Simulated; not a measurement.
# Cs2AlNaF6, LDA with spin-orbit coupling: a self-consistent calculation at fixed positions

Program: an electronic-structure code (development build), plane waves with its own PAW datasets. The cell is a known structure type with other elements put in, at an estimated volume. It was generated, and needn't be a real material.

## Input

Lengths are in Å, energies in eV and positions fractional. Keys for the starting density, mixing and convergence are left out.

```yaml
crystal:
  lattice:
    - [0.0, 4.425874, 4.425874]
    - [4.425874, 0.0, 4.425874]
    - [4.425874, 4.425874, 0.0]
  atoms:
    - { symbol: Cs, position: [0.25, 0.25, 0.25] }
    - { symbol: Cs, position: [0.75, 0.75, 0.75] }
    - { symbol: Al, position: [0.0, 0.0, 0.0] }
    - { symbol: Na, position: [0.5, 0.5, 0.5] }
    - { symbol: F, position: [0.771, 0.229, 0.229] }
    - { symbol: F, position: [0.229, 0.771, 0.229] }
    - { symbol: F, position: [0.229, 0.771, 0.771] }
    - { symbol: F, position: [0.771, 0.229, 0.771] }
    - { symbol: F, position: [0.229, 0.229, 0.771] }
    - { symbol: F, position: [0.771, 0.771, 0.229] }
kpoints:
  mp_grid: { grid: [4, 4, 4], shift: [0.0, 0.0, 0.0] }
magnetization:
  noncollinear: true
  spin_orbit: true
scf:
  occupations: { method: fermi_dirac }
hamiltonian:
  pseudopotentials: { kind: paw_fr }
  xc: lda
basis:
  ecutwfc: 420
```

## Result

- Free energy: -17773.9416 eV per cell, -1777.3942 eV per atom (its zero depends on the PAW datasets)
- Energy extrapolated to zero smearing: -17773.9416 eV per cell
- Valence electrons: 72
- k-points at the start of the run: 8
- Spin: spinor wavefunctions, with every site's spin moment under 0.01 μB

Electrons near each atom are the smooth valence density's integral over a sphere (radii in Å: Cs 1.40, Al 1.40, Na 1.40, F 0.96). The spheres may overlap, only waves up to 11 Å⁻¹ are summed, and the values aren't ionic charges.

| Atom | Electrons |
|---|---|
| Cs 1 | 6.68 |
| Cs 2 | 6.68 |
| Al 3 | 2.38 |
| Na 4 | 8.28 |
| F 5 | 6.66 |
| F 6 | 6.66 |
| F 7 | 6.66 |
| F 8 | 6.66 |
| F 9 | 6.66 |
| F 10 | 6.66 |

Long-wave Fourier components of the smooth valence density, as its integral over the cell times exp(-iG·r), in electrons:

| h k l | d, Å | Re | Im |
|---|---|---|---|
| 0 0 1 | 5.111 | -1.22 | 0.00 |
| 0 1 0 | 5.111 | -1.22 | 0.00 |
| 1 0 0 | 5.111 | -1.22 | 0.00 |
| 1 1 1 | 5.111 | -1.22 | 0.00 |
| 0 1 1 | 4.426 | 11.3 | 0.00 |
| 1 0 1 | 4.426 | 11.3 | 0.00 |
| 1 1 0 | 4.426 | 11.3 | 0.00 |
| 1 2 1 | 3.130 | 3.17 | 0.00 |
| 2 1 1 | 3.130 | 3.17 | 0.00 |
| 0 1 -1 | 3.130 | 3.17 | 0.00 |
| 1 0 -1 | 3.130 | 3.17 | 0.00 |
| 1 1 2 | 3.130 | 3.17 | 0.00 |
| 1 -1 0 | 3.130 | 3.17 | 0.00 |
| 0 1 2 | 2.669 | -7.44 | 0.00 |

This state isn't known to be the ground state.
